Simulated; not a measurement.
# Ir4Se8, PBE: a self-consistent calculation at fixed positions

Program: an electronic-structure code (development build), plane waves with its own PAW datasets. The cell is a slab in vacuum. It was generated, and needn't be a real material.

## Input

Lengths are in Å, energies in eV and positions fractional. Keys for the starting density, mixing and convergence are left out.

```yaml
crystal:
  lattice:
    - [6.053849, 0.0, 0.0]
    - [-0.030686, -6.017607, 0.0]
    - [0.0, 0.0, 16.155839]
  atoms:
    - { symbol: Ir, position: [0.985462, 0.996676, 0.099076] }
    - { symbol: Ir, position: [0.50516, 0.550366, 0.093879] }
    - { symbol: Ir, position: [0.495731, 0.987688, 0.277502] }
    - { symbol: Ir, position: [0.01409, 0.500583, 0.276945] }
    - { symbol: Se, position: [0.379894, 0.394444, 0.224063] }
    - { symbol: Se, position: [0.115419, 0.90051, 0.331733] }
    - { symbol: Se, position: [0.895908, 0.618328, 0.135717] }
    - { symbol: Se, position: [0.596141, 0.101051, 0.058782] }
    - { symbol: Se, position: [0.610223, 0.606994, 0.323556] }
    - { symbol: Se, position: [0.881992, 0.162654, 0.2344] }
    - { symbol: Se, position: [0.142746, 0.384578, 0.02409] }
    - { symbol: Se, position: [0.355725, 0.87133, 0.140851] }
kpoints:
  mp_grid: { grid: [3, 3, 1], shift: [0.0, 0.0, 0.0] }
magnetization:
  spin_polarized: false
scf:
  occupations: { method: fermi_dirac }
  lower_state_search: "off"
hamiltonian:
  pseudopotentials: { kind: paw }
  xc: pbe
basis:
  ecutwfc: 420
```

## Result

- Free energy: -91491.5633 eV per cell, -7624.2969 eV per atom (its zero depends on the PAW datasets)
- Energy extrapolated to zero smearing: -91491.4128 eV per cell
- Valence electrons: 196
- k-points at the start of the run: 5
- Spin: not polarised

Electrons near each atom are the smooth valence density's integral over a sphere (radii in Å: Ir 1.40, Se 1.40). The spheres may overlap, only waves up to 11 Å⁻¹ are summed, and the values aren't ionic charges.

| Atom | Electrons |
|---|---|
| Ir 1 | 15.97 |
| Ir 2 | 16.06 |
| Ir 3 | 15.90 |
| Ir 4 | 16.08 |
| Se 5 | 15.16 |
| Se 6 | 14.92 |
| Se 7 | 15.17 |
| Se 8 | 14.98 |
| Se 9 | 14.96 |
| Se 10 | 15.23 |
| Se 11 | 14.80 |
| Se 12 | 15.45 |

Long-wave Fourier components of the smooth valence density, as its integral over the cell times exp(-iG·r), in electrons:

| h k l | d, Å | Re | Im |
|---|---|---|---|
| 0 0 1 | 16.156 | 61.6 | -143 |
| 0 0 2 | 8.078 | -43.7 | -45.8 |
| 1 0 0 | 6.054 | -0.56 | -6.00 |
| 0 1 0 | 6.018 | -2.55 | 4.39 |
| 1 0 1 | 5.669 | -3.13 | -1.96 |
| 1 0 -1 | 5.669 | 0.15 | -4.23 |
| 0 1 1 | 5.639 | 6.99 | -10.5 |
| 0 1 -1 | 5.639 | -11.0 | -11.7 |
| 0 0 3 | 5.385 | 18.8 | -6.90 |
| 1 0 2 | 4.844 | 1.32 | 1.54 |
| 1 0 -2 | 4.844 | -1.74 | -5.83 |
| 0 1 2 | 4.826 | -2.82 | -8.52 |
| 0 1 -2 | 4.826 | 5.21 | -5.57 |
| 1 -1 0 | 4.279 | -1.67 | 5.81 |

This state isn't known to be the ground state.
